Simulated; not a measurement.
# O2YbCr, PBEsol: a self-consistent calculation at fixed positions

Program: an electronic-structure code (development build), plane waves with its own PAW datasets. The cell is a known structure type with other elements put in, at an estimated volume. It was generated, and needn't be a real material.

## Input

Lengths are in Å, energies in eV and positions fractional. Keys for the starting density, mixing and convergence are left out.

```yaml
crystal:
  lattice:
    - [3.154447, 0.0, 0.0]
    - [-1.577224, 2.731832, 0.0]
    - [0.0, -1.821218, 5.23063]
  atoms:
    - { symbol: O, position: [0.2416, 0.4832, 0.7248] }
    - { symbol: O, position: [0.7584, 0.5168, 0.2752] }
    - { symbol: Yb, position: [0.0, 0.0, 0.0] }
    - { symbol: Cr, position: [0.5, 0.0, 0.5] }
kpoints:
  mp_grid: { grid: [7, 7, 4], shift: [0.0, 0.0, 0.5] }
magnetization:
  spin_polarized: false
scf:
  occupations: { method: fermi_dirac, width: 0.1494 }
  lower_state_search: "off"
hamiltonian:
  pseudopotentials: { kind: paw }
  xc: pbesol
basis:
  ecutwfc: 420
```

## Result

- Free energy: -18149.6972 eV per cell, -4537.4243 eV per atom (its zero depends on the PAW datasets)
- Energy extrapolated to zero smearing: -18149.4735 eV per cell
- Valence electrons: 50
- k-points at the start of the run: 56
- Spin: not polarised

Electrons near each atom are the smooth valence density's integral over a sphere (radii in Å: O 0.95, Yb 1.40, Cr 1.40). The spheres may overlap, only waves up to 11 Å⁻¹ are summed, and the values aren't ionic charges.

| Atom | Electrons |
|---|---|
| O 1 | 5.68 |
| O 2 | 5.68 |
| Yb 3 | 22.46 |
| Cr 4 | 13.47 |

Long-wave Fourier components of the smooth valence density, as its integral over the cell times exp(-iG·r), in electrons:

| h k l | d, Å | Re | Im |
|---|---|---|---|
| 0 0 1 | 5.231 | 6.99 | 0.00 |
| 0 1 -1 | 2.691 | 7.10 | 0.00 |
| 1 0 0 | 2.691 | 7.10 | 0.00 |
| 1 -1 0 | 2.691 | 7.10 | 0.00 |
| 0 0 2 | 2.615 | 15.9 | 0.00 |
| 0 1 0 | 2.580 | 15.5 | 0.00 |
| 1 0 -1 | 2.580 | 15.5 | 0.00 |
| 1 -1 1 | 2.580 | 15.5 | 0.00 |
| 1 0 1 | 2.242 | 27.5 | 0.00 |
| 1 -1 -1 | 2.242 | 27.5 | 0.00 |
| 0 1 -2 | 2.242 | 27.5 | 0.00 |
| 0 1 1 | 2.061 | 6.98 | 0.00 |
| 1 0 -2 | 2.061 | 6.98 | 0.00 |
| 1 -1 2 | 2.061 | 6.98 | 0.00 |

This state isn't known to be the ground state.
